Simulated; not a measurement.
# Ta, PBE: a self-consistent calculation at fixed positions

Program: an electronic-structure code (development build), plane waves with its own PAW datasets. The system is an isolated atom, molecule or cluster in a periodic box.

## Input

Lengths are in Å, energies in eV and positions fractional. Keys for the starting density, mixing and convergence are left out.

```yaml
crystal:
  lattice:
    - [7.377994, 0.0, 0.0]
    - [0.0, 7.476622, 0.0]
    - [0.0, 0.0, 7.691315]
  atoms:
    - { symbol: Ta, position: [0.5, 0.5, 0.5], spin: 0.15 }
kpoints:
  mp_grid: { grid: [1, 1, 1], shift: [0.0, 0.0, 0.0] }
magnetization:
  spin_polarized: true
scf:
  occupations: { method: gaussian, width: 0.0196 }
hamiltonian:
  pseudopotentials: { kind: paw }
  xc: pbe
basis:
  ecutwfc: 420
```

## Result

- Free energy: -9924.2829 eV per cell, -9924.2829 eV per atom (its zero depends on the PAW datasets)
- Valence electrons: 13
- Spin: collinear
- Total spin moment of the cell: about 3.0 μB

Electrons near each atom are the smooth valence density's integral over a sphere (radii in Å: Ta 1.40). The spheres may overlap, only waves up to 11 Å⁻¹ are summed, and the values aren't ionic charges. The spin moments are the program's own, from other spheres that don't overlap.

| Atom | Electrons | Spin moment, μB |
|---|---|---|
| Ta 1 | 10.71 | 3.00 |

Long-wave Fourier components of the smooth valence density, as its integral over the cell times exp(-iG·r), in electrons:

| h k l | d, Å | Re | Im |
|---|---|---|---|
| 0 0 1 | 7.691 | -11.4 | 0.00 |
| 0 1 0 | 7.477 | -11.3 | 0.00 |
| 1 0 0 | 7.378 | -11.2 | 0.00 |
| 0 1 1 | 5.361 | 10.0 | 0.00 |
| 0 1 -1 | 5.361 | 10.0 | 0.00 |
| 1 0 1 | 5.324 | 10.0 | 0.00 |
| 1 0 -1 | 5.324 | 10.0 | 0.00 |
| 1 1 0 | 5.252 | 9.94 | 0.00 |
| 1 -1 0 | 5.252 | 9.91 | 0.00 |
| 1 1 1 | 4.337 | -8.90 | 0.00 |
| 1 1 -1 | 4.337 | -8.90 | 0.00 |
| 1 -1 1 | 4.337 | -8.91 | 0.00 |
| 1 -1 -1 | 4.337 | -8.96 | 0.00 |
| 0 0 2 | 3.846 | 8.26 | 0.00 |

This state isn't known to be the ground state.
